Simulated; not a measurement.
# Ce4GaSnZn10, r2SCAN: a self-consistent calculation at fixed positions

Program: an electronic-structure code (development build), plane waves with its own PAW datasets. The cell is a crystal's, with a point defect. It was generated, and needn't be a real material.

## Input

Lengths are in Å, energies in eV and positions fractional. Keys for the starting density, mixing and convergence are left out.

```yaml
crystal:
  lattice:
    - [4.475477, 0.011726, 0.004852]
    - [2.216084, -8.261153, 0.051601]
    - [-0.009806, 0.053815, -8.943886]
  atoms:
    - { symbol: Ce, position: [0.773511, 0.414785, 0.750792] }
    - { symbol: Ce, position: [0.172724, 0.569787, 0.249238] }
    - { symbol: Ce, position: [0.994903, 0.990479, 0.970191] }
    - { symbol: Ce, position: [0.044969, 0.993085, 0.478019] }
    - { symbol: Ga, position: [0.511269, 0.112447, 0.749587] }
    - { symbol: Sn, position: [0.524737, 0.881903, 0.252163] }
    - { symbol: Zn, position: [0.188407, 0.595273, 0.876979] }
    - { symbol: Zn, position: [0.743426, 0.377948, 0.364608] }
    - { symbol: Zn, position: [0.805052, 0.336454, 0.125776] }
    - { symbol: Zn, position: [0.183174, 0.664514, 0.597182] }
    - { symbol: Zn, position: [0.30678, 0.331405, 0.953504] }
    - { symbol: Zn, position: [0.648992, 0.695615, 0.453797] }
    - { symbol: Zn, position: [0.669547, 0.662671, 0.05218] }
    - { symbol: Zn, position: [0.317021, 0.302973, 0.533837] }
    - { symbol: Zn, position: [0.656922, 0.777472, 0.765397] }
    - { symbol: Zn, position: [0.379607, 0.191582, 0.272702] }
kpoints:
  mp_grid: { grid: [4, 2, 2], shift: [0.5, 0.5, 0.0] }
magnetization:
  spin_polarized: false
scf:
  occupations: { method: fermi_dirac }
  lower_state_search: standard
hamiltonian:
  pseudopotentials: { kind: paw }
  xc: r2scan
basis:
  ecutwfc: 500
```

## Result

- Free energy: -69448.1716 eV per cell, -4340.5107 eV per atom (its zero depends on the PAW datasets)
- Energy extrapolated to zero smearing: -69447.7827 eV per cell
- Valence electrons: 195
- k-points at the start of the run: 8
- Spin: not polarised

Electrons near each atom are the smooth valence density's integral over a sphere (radii in Å: Ce 1.40, Ga 1.40, Sn 1.40, Zn 1.40). The spheres may overlap, only waves up to 11 Å⁻¹ are summed, and the values aren't ionic charges.

| Atom | Electrons |
|---|---|
| Ce 1 | 9.29 |
| Ce 2 | 9.38 |
| Ce 3 | 9.21 |
| Ce 4 | 9.28 |
| Ga 5 | 12.13 |
| Sn 6 | 12.62 |
| Zn 7 | 11.50 |
| Zn 8 | 11.55 |
| Zn 9 | 11.48 |
| Zn 10 | 11.36 |
| Zn 11 | 11.46 |
| Zn 12 | 11.53 |
| Zn 13 | 11.39 |
| Zn 14 | 11.35 |
| Zn 15 | 11.19 |
| Zn 16 | 11.33 |

Long-wave Fourier components of the smooth valence density, as its integral over the cell times exp(-iG·r), in electrons:

| h k l | d, Å | Re | Im |
|---|---|---|---|
| 0 0 1 | 8.943 | -1.76 | -3.48 |
| 0 1 0 | 8.267 | -21.1 | -0.22 |
| 0 1 -1 | 6.107 | 2.49 | -2.37 |
| 0 1 1 | 6.035 | -12.2 | -2.45 |
| 0 0 2 | 4.472 | -5.77 | 11.2 |
| 1 0 0 | 4.326 | -22.7 | 2.14 |
| 1 1 0 | 4.314 | -20.8 | 2.32 |
| 0 2 0 | 4.133 | -22.6 | -1.05 |
| 0 1 -2 | 3.953 | -12.5 | 2.80 |
| 0 1 2 | 3.914 | -8.72 | 3.68 |
| 1 0 1 | 3.896 | 12.5 | 8.59 |
| 1 1 -1 | 3.894 | 21.3 | 2.27 |
| 1 0 -1 | 3.893 | -3.58 | 1.67 |
| 1 1 1 | 3.878 | -23.7 | -0.39 |

This state isn't known to be the ground state.
